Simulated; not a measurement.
# IrSn2, r2SCAN: a self-consistent calculation at fixed positions

Program: an electronic-structure code (development build), plane waves with its own PAW datasets. The cell matches entry 9009019 of the Crystallography Open Database, at 1.046 times its volume per atom.

## Input

Lengths are in Å, energies in eV and positions fractional. Keys for the starting density, mixing and convergence are left out.

```yaml
crystal:
  lattice:
    - [0.0, 3.21703512, 3.21703512]
    - [3.21703512, 0.0, 3.21703512]
    - [3.21703512, 3.21703512, 0.0]
  atoms:
    - { symbol: Ir, position: [0.0, 0.0, 0.0] }
    - { symbol: Sn, position: [0.25, 0.25, 0.25] }
    - { symbol: Sn, position: [0.75, 0.75, 0.75] }
kpoints:
  mp_grid: { grid: [5, 5, 5], shift: [0.0, 0.0, 0.0] }
magnetization:
  spin_polarized: false
scf:
  occupations: { method: fermi_dirac }
  lower_state_search: "off"
hamiltonian:
  pseudopotentials: { kind: paw }
  xc: r2scan
basis:
  ecutwfc: 500
```

## Result

- Free energy: -24026.8744 eV per cell, -8008.9581 eV per atom (its zero depends on the PAW datasets)
- Energy extrapolated to zero smearing: -24026.8561 eV per cell
- Valence electrons: 45
- k-points at the start of the run: 10
- Spin: not polarised

Electrons near each atom are the smooth valence density's integral over a sphere (radii in Å: Ir 1.40, Sn 1.40). The spheres may overlap, only waves up to 11 Å⁻¹ are summed, and the values aren't ionic charges.

| Atom | Electrons |
|---|---|
| Ir 1 | 16.10 |
| Sn 2 | 12.27 |
| Sn 3 | 12.27 |

Long-wave Fourier components of the smooth valence density, as its integral over the cell times exp(-iG·r), in electrons:

| h k l | d, Å | Re | Im |
|---|---|---|---|
| 0 1 0 | 3.715 | 12.0 | 0.00 |
| 1 0 0 | 3.715 | 12.0 | 0.00 |
| 1 1 1 | 3.715 | 12.0 | 0.00 |
| 0 0 1 | 3.715 | 12.0 | 0.00 |
| 0 1 1 | 3.217 | -6.53 | 0.00 |
| 1 0 1 | 3.217 | -6.53 | 0.00 |
| 1 1 0 | 3.217 | -6.53 | 0.00 |
| 1 2 1 | 2.275 | 19.3 | 0.00 |
| 2 1 1 | 2.275 | 19.3 | 0.00 |
| 1 1 2 | 2.275 | 19.3 | 0.00 |
| 1 -1 0 | 2.275 | 19.3 | 0.00 |
| 0 1 -1 | 2.275 | 19.3 | 0.00 |
| 1 0 -1 | 2.275 | 19.3 | 0.00 |
| 1 2 2 | 1.940 | 5.27 | 0.00 |

This state isn't known to be the ground state.
